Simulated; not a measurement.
# Lu2Si4Ru4, r2SCAN: a self-consistent calculation at fixed positions

Program: an electronic-structure code (development build), plane waves with its own PAW datasets. The cell is a slab in vacuum. It was generated, and needn't be a real material.

## Input

Lengths are in Å, energies in eV and positions fractional. Keys for the starting density, mixing and convergence are left out.

```yaml
crystal:
  lattice:
    - [4.078213, 0.0, 0.0]
    - [2.027955, -7.67871, 0.0]
    - [0.0, 0.0, 17.485546]
  atoms:
    - { symbol: Lu, position: [0.437513, 0.135746, 0.280422] }
    - { symbol: Lu, position: [0.237409, 0.559853, 0.149391] }
    - { symbol: Si, position: [0.572377, 0.836323, 0.120767] }
    - { symbol: Si, position: [0.774446, 0.410363, 0.273186] }
    - { symbol: Si, position: [0.677988, 0.663682, 0.010137] }
    - { symbol: Si, position: [0.879548, 0.237329, 0.178105] }
    - { symbol: Ru, position: [0.801156, 0.367764, 0.040982] }
    - { symbol: Ru, position: [0.95335, 0.974729, 0.196946] }
    - { symbol: Ru, position: [0.472045, 0.171518, 0.111225] }
    - { symbol: Ru, position: [0.56241, 0.737771, 0.273112] }
kpoints:
  mp_grid: { grid: [5, 3, 1], shift: [0.5, 0.5, 0.0] }
magnetization:
  spin_polarized: false
scf:
  occupations: { method: fermi_dirac }
  lower_state_search: "off"
hamiltonian:
  pseudopotentials: { kind: paw }
  xc: r2scan
basis:
  ecutwfc: 500
```

## Result

- Free energy: -55600.3784 eV per cell, -5560.0378 eV per atom (its zero depends on the PAW datasets)
- Energy extrapolated to zero smearing: -55600.2071 eV per cell
- Valence electrons: 130
- k-points at the start of the run: 8
- Spin: not polarised

Electrons near each atom are the smooth valence density's integral over a sphere (radii in Å: Lu 1.40, Si 1.40, Ru 1.40). The spheres may overlap, only waves up to 11 Å⁻¹ are summed, and the values aren't ionic charges.

| Atom | Electrons |
|---|---|
| Lu 1 | 22.96 |
| Lu 2 | 22.74 |
| Si 3 | 3.39 |
| Si 4 | 3.49 |
| Si 5 | 3.20 |
| Si 6 | 4.74 |
| Ru 7 | 15.01 |
| Ru 8 | 15.47 |
| Ru 9 | 15.28 |
| Ru 10 | 14.82 |

Long-wave Fourier components of the smooth valence density, as its integral over the cell times exp(-iG·r), in electrons:

| h k l | d, Å | Re | Im |
|---|---|---|---|
| 0 0 1 | 17.485 | 47.8 | -98.8 |
| 0 0 2 | 8.743 | -41.5 | -46.5 |
| 0 1 0 | 7.679 | 1.50 | -15.2 |
| 0 1 1 | 7.031 | -21.8 | -20.1 |
| 0 1 -1 | 7.031 | -7.46 | 0.81 |
| 0 0 3 | 5.829 | -12.7 | 10.6 |
| 0 1 2 | 5.769 | -28.1 | 5.00 |
| 0 1 -2 | 5.769 | -18.4 | -19.2 |
| 0 1 3 | 4.643 | -7.49 | 11.6 |
| 0 1 -3 | 4.643 | 12.2 | -32.8 |
| 0 0 4 | 4.371 | 7.53 | -11.8 |
| 1 0 0 | 3.943 | -24.7 | -4.06 |
| 1 1 0 | 3.940 | -6.58 | 14.7 |
| 1 0 1 | 3.846 | -7.32 | 24.5 |

This state isn't known to be the ground state.
